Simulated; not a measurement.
# NaScSe2, r2SCAN: a self-consistent calculation at fixed positions

Program: an electronic-structure code (development build), plane waves with its own PAW datasets. The cell is a known structure type with other elements put in, at an estimated volume, with no exact symmetry. It was generated, and needn't be a real material.

## Input

Lengths are in Å, energies in eV and positions fractional. Keys for the starting density, mixing and convergence are left out.

```yaml
crystal:
  lattice:
    - [1.88421223, 3.31376856, 0.02537645]
    - [-1.87185542, 3.30663407, -0.00460805]
    - [0.04869211, -2.18567811, 6.59389373]
  atoms:
    - { symbol: Na, position: [0.002529, 0.027811, 0.007257] }
    - { symbol: Sc, position: [0.493416, 0.499511, 0.508559] }
    - { symbol: Se, position: [0.276279, 0.195541, 0.715313] }
    - { symbol: Se, position: [0.774168, 0.761877, 0.27905] }
kpoints:
  mp_grid: { grid: [6, 6, 3], shift: [0.0, 0.0, 0.0] }
magnetization:
  spin_polarized: false
scf:
  occupations: { method: fermi_dirac }
  lower_state_search: "off"
hamiltonian:
  pseudopotentials: { kind: paw }
  xc: r2scan
basis:
  ecutwfc: 500
```

## Result

- Free energy: -14592.4165 eV per cell, -3648.1041 eV per atom (its zero depends on the PAW datasets)
- Energy extrapolated to zero smearing: -14592.4165 eV per cell
- Valence electrons: 52
- k-points at the start of the run: 56
- Spin: not polarised

Electrons near each atom are the smooth valence density's integral over a sphere (radii in Å: Na 1.40, Sc 1.40, Se 1.40). The spheres may overlap, only waves up to 11 Å⁻¹ are summed, and the values aren't ionic charges.

| Atom | Electrons |
|---|---|
| Na 1 | 8.35 |
| Sc 2 | 9.69 |
| Se 3 | 15.34 |
| Se 4 | 15.28 |

Long-wave Fourier components of the smooth valence density, as its integral over the cell times exp(-iG·r), in electrons:

| h k l | d, Å | Re | Im |
|---|---|---|---|
| 0 0 1 | 6.600 | -7.08 | 0.00 |
| 0 0 2 | 3.300 | -7.83 | -2.12 |
| 1 1 -1 | 3.261 | 0.09 | -1.65 |
| 1 0 0 | 3.237 | 0.04 | -0.37 |
| 0 1 0 | 3.213 | 4.83 | -0.58 |
| 1 1 0 | 3.145 | -9.00 | -0.45 |
| 0 1 -1 | 3.108 | -9.17 | -3.12 |
| 1 0 -1 | 3.091 | -8.42 | 4.68 |
| 1 0 1 | 2.751 | 32.3 | -3.31 |
| 1 1 -2 | 2.744 | 32.3 | -0.98 |
| 0 1 1 | 2.710 | 30.4 | 1.16 |
| 1 1 1 | 2.548 | 8.25 | -1.47 |
| 0 1 -2 | 2.531 | 4.50 | -0.73 |
| 1 0 -2 | 2.502 | 8.33 | -1.81 |

This state isn't known to be the ground state.
